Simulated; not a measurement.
# RuLa, r2SCAN with spin-orbit coupling: a self-consistent calculation at fixed positions

Program: an electronic-structure code (development build), plane waves with its own PAW datasets. The cell is a known structure type with other elements put in, then strained and with its atoms displaced. It was generated, and needn't be a real material.

## Input

Lengths are in Å, energies in eV and positions fractional. Keys for the starting density, mixing and convergence are left out.

```yaml
crystal:
  lattice:
    - [3.777982, -0.008587, -0.021578]
    - [-0.008587, 3.773635, 0.008042]
    - [-0.021578, 0.008042, 3.791062]
  atoms:
    - { symbol: Ru, position: [0.994128, 0.993135, 0.001809], spin: 2, spin_axis: [-0.00569, 0.00212, 0.99998] }
    - { symbol: La, position: [0.508745, 0.500379, 0.499635] }
kpoints:
  mp_grid: { grid: [5, 5, 5], shift: [0.0, 0.0, 0.5] }
magnetization:
  noncollinear: true
  spin_orbit: true
scf:
  occupations: { method: fermi_dirac }
hamiltonian:
  pseudopotentials: { kind: paw_fr }
  xc: r2scan
basis:
  ecutwfc: 500
```

## Result

- Free energy: -12134.5790 eV per cell, -6067.2895 eV per atom (its zero depends on the PAW datasets)
- Energy extrapolated to zero smearing: -12134.5495 eV per cell
- Valence electrons: 27
- k-points at the start of the run: 125
- Spin: spinor wavefunctions
- Total spin moment of the cell: about (0.0, 0.0, 0.4) μB

Electrons near each atom are the smooth valence density's integral over a sphere (radii in Å: Ru 1.40, La 1.40). The spheres may overlap, only waves up to 11 Å⁻¹ are summed, and the values aren't ionic charges. The spin moments are the program's own, under a smooth weight round each atom that overlaps its neighbours', so an atom can show some of a neighbour's spin and they needn't add up to the total.

| Atom | Electrons | Spin moment (x, y, z), μB |
|---|---|---|
| Ru 1 | 14.87 | 0.00, 0.00, 0.46 |
| La 2 | 8.19 | 0.00, 0.00, -0.04 |

Long-wave Fourier components of the smooth valence density, as its integral over the cell times exp(-iG·r), in electrons:

| h k l | d, Å | Re | Im |
|---|---|---|---|
| 0 0 1 | 3.791 | 6.05 | -0.15 |
| 1 0 0 | 3.778 | 6.04 | 0.74 |
| 0 1 0 | 3.774 | 6.03 | 0.52 |
| 1 0 -1 | 2.691 | 11.9 | 0.24 |
| 0 1 1 | 2.680 | 11.8 | 0.28 |
| 1 -1 0 | 2.676 | 11.8 | -0.22 |
| 0 1 -1 | 2.669 | 11.7 | 0.46 |
| 1 1 0 | 2.664 | 11.7 | 0.51 |
| 1 0 1 | 2.661 | 11.7 | 0.06 |
| 1 -1 -1 | 2.198 | 4.66 | 0.14 |
| 1 1 -1 | 2.185 | 4.61 | 0.72 |
| 1 -1 1 | 2.175 | 4.62 | -0.02 |
| 1 1 1 | 2.174 | 4.60 | 0.56 |
| 0 0 2 | 1.895 | 6.30 | -0.11 |

This state isn't known to be the ground state.
